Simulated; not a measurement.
# C3H6, r2SCAN: a self-consistent calculation at fixed positions

Program: an electronic-structure code (development build), plane waves with its own PAW datasets. The system is an isolated atom, molecule or cluster in a periodic box.

## Input

Lengths are in Å, energies in eV and positions fractional. Keys for the starting density, mixing and convergence are left out.

```yaml
crystal:
  lattice:
    - [11.566432, 0.0, 0.0]
    - [0.0, 10.096752, 0.0]
    - [0.0, 0.0, 10.285203]
  atoms:
    - { symbol: C, position: [0.509649278, 0.506273353, 0.459895513] }
    - { symbol: C, position: [0.380552798, 0.523871657, 0.484516277] }
    - { symbol: C, position: [0.573649043, 0.432385045, 0.536463227] }
    - { symbol: H, position: [0.550779882, 0.551550182, 0.377864954] }
    - { symbol: H, position: [0.353093267, 0.615082407, 0.446128797] }
    - { symbol: H, position: [0.336008354, 0.44013989, 0.441393918] }
    - { symbol: H, position: [0.366302854, 0.521760957, 0.588421356] }
    - { symbol: H, position: [0.663991646, 0.422668758, 0.515922716] }
    - { symbol: H, position: [0.536533048, 0.384917593, 0.622135046] }
kpoints:
  mp_grid: { grid: [1, 1, 1], shift: [0.0, 0.0, 0.0] }
magnetization:
  spin_polarized: false
scf:
  occupations: { method: gaussian, width: 0.0344 }
  lower_state_search: "off"
hamiltonian:
  pseudopotentials: { kind: paw }
  xc: r2scan
basis:
  ecutwfc: 500
```

## Result

- Free energy: -851.0524 eV per cell, -94.5614 eV per atom (its zero depends on the PAW datasets)
- Energy extrapolated to zero smearing: -851.0524 eV per cell
- Valence electrons: 18
- k-points at the start of the run: 1
- Spin: not polarised

Electrons near each atom are the smooth valence density's integral over a sphere (radii in Å: C 1.06, H 0.66). The spheres may overlap, only waves up to 11 Å⁻¹ are summed, and the values aren't ionic charges.

| Atom | Electrons |
|---|---|
| C 1 | 4.66 |
| C 2 | 4.70 |
| C 3 | 4.65 |
| H 4 | 0.90 |
| H 5 | 0.93 |
| H 6 | 0.88 |
| H 7 | 0.89 |
| H 8 | 0.90 |
| H 9 | 0.87 |

Long-wave Fourier components of the smooth valence density, as its integral over the cell times exp(-iG·r), in electrons:

| h k l | d, Å | Re | Im |
|---|---|---|---|
| 1 0 0 | 11.566 | -14.2 | -1.60 |
| 0 0 1 | 10.285 | -16.2 | -0.50 |
| 0 1 0 | 10.097 | -16.1 | -1.22 |
| 1 0 1 | 7.686 | 12.0 | 1.93 |
| 1 0 -1 | 7.686 | 13.6 | 1.14 |
| 1 1 0 | 7.606 | 14.5 | 2.69 |
| 1 -1 0 | 7.606 | 11.0 | 0.50 |
| 0 1 1 | 7.205 | 15.6 | 1.67 |
| 0 1 -1 | 7.205 | 13.5 | 0.49 |
| 1 1 1 | 6.116 | -13.4 | -2.70 |
| 1 1 -1 | 6.116 | -12.8 | -2.25 |
| 1 -1 1 | 6.116 | -8.33 | -1.35 |
| 1 -1 -1 | 6.116 | -11.4 | 0.21 |
| 2 0 0 | 5.783 | 6.13 | 0.99 |

This state isn't known to be the ground state.
